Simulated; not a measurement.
# O2, PBE: a self-consistent calculation at fixed positions

Program: an electronic-structure code (development build), plane waves with its own PAW datasets. The system is an isolated atom, molecule or cluster in a periodic box.

## Input

Lengths are in Å, energies in eV and positions fractional. Keys for the starting density, mixing and convergence are left out.

```yaml
crystal:
  lattice:
    - [10.903622, 0.0, 0.0]
    - [0.0, 11.79996, 0.0]
    - [0.0, 0.0, 11.275592]
  atoms:
    - { symbol: O, position: [0.306979, 0.80978, 0.78894] }
    - { symbol: O, position: [0.236131, 0.764687, 0.867752] }
kpoints:
  mp_grid: { grid: [1, 1, 1], shift: [0.0, 0.0, 0.0] }
magnetization:
  spin_polarized: false
scf:
  occupations: { method: fermi_dirac, width: 0.0131 }
  lower_state_search: "off"
hamiltonian:
  pseudopotentials: { kind: paw }
  xc: pbe
basis:
  ecutwfc: 420
```

## Result

- Free energy: -1128.6789 eV per cell, -564.3395 eV per atom (its zero depends on the PAW datasets)
- Energy extrapolated to zero smearing: -1128.6607 eV per cell
- Valence electrons: 12
- k-points at the start of the run: 1
- Spin: not polarised

Electrons near each atom are the smooth valence density's integral over a sphere (radii in Å: O 0.95). The spheres may overlap, only waves up to 11 Å⁻¹ are summed, and the values aren't ionic charges.

| Atom | Electrons |
|---|---|
| O 1 | 5.64 |
| O 2 | 5.64 |

Long-wave Fourier components of the smooth valence density, as its integral over the cell times exp(-iG·r), in electrons:

| h k l | d, Å | Re | Im |
|---|---|---|---|
| 0 1 0 | 11.800 | 2.69 | 11.3 |
| 0 0 1 | 11.276 | 5.35 | 9.97 |
| 1 0 0 | 10.904 | -1.53 | -11.3 |
| 0 1 1 | 8.152 | -8.47 | 7.52 |
| 0 1 -1 | 8.152 | 10.2 | 2.69 |
| 1 1 0 | 8.008 | 9.90 | -3.83 |
| 1 -1 0 | 8.008 | -11.3 | -1.11 |
| 1 0 1 | 7.838 | 9.18 | -6.66 |
| 1 0 -1 | 7.838 | -9.46 | -3.53 |
| 1 1 1 | 6.529 | 8.34 | 7.16 |
| 1 1 -1 | 6.529 | 1.11 | -8.97 |
| 1 -1 1 | 6.529 | -4.19 | -10.1 |
| 1 -1 -1 | 6.529 | -5.83 | 8.70 |
| 0 2 0 | 5.900 | -9.32 | 4.71 |

This state isn't known to be the ground state.
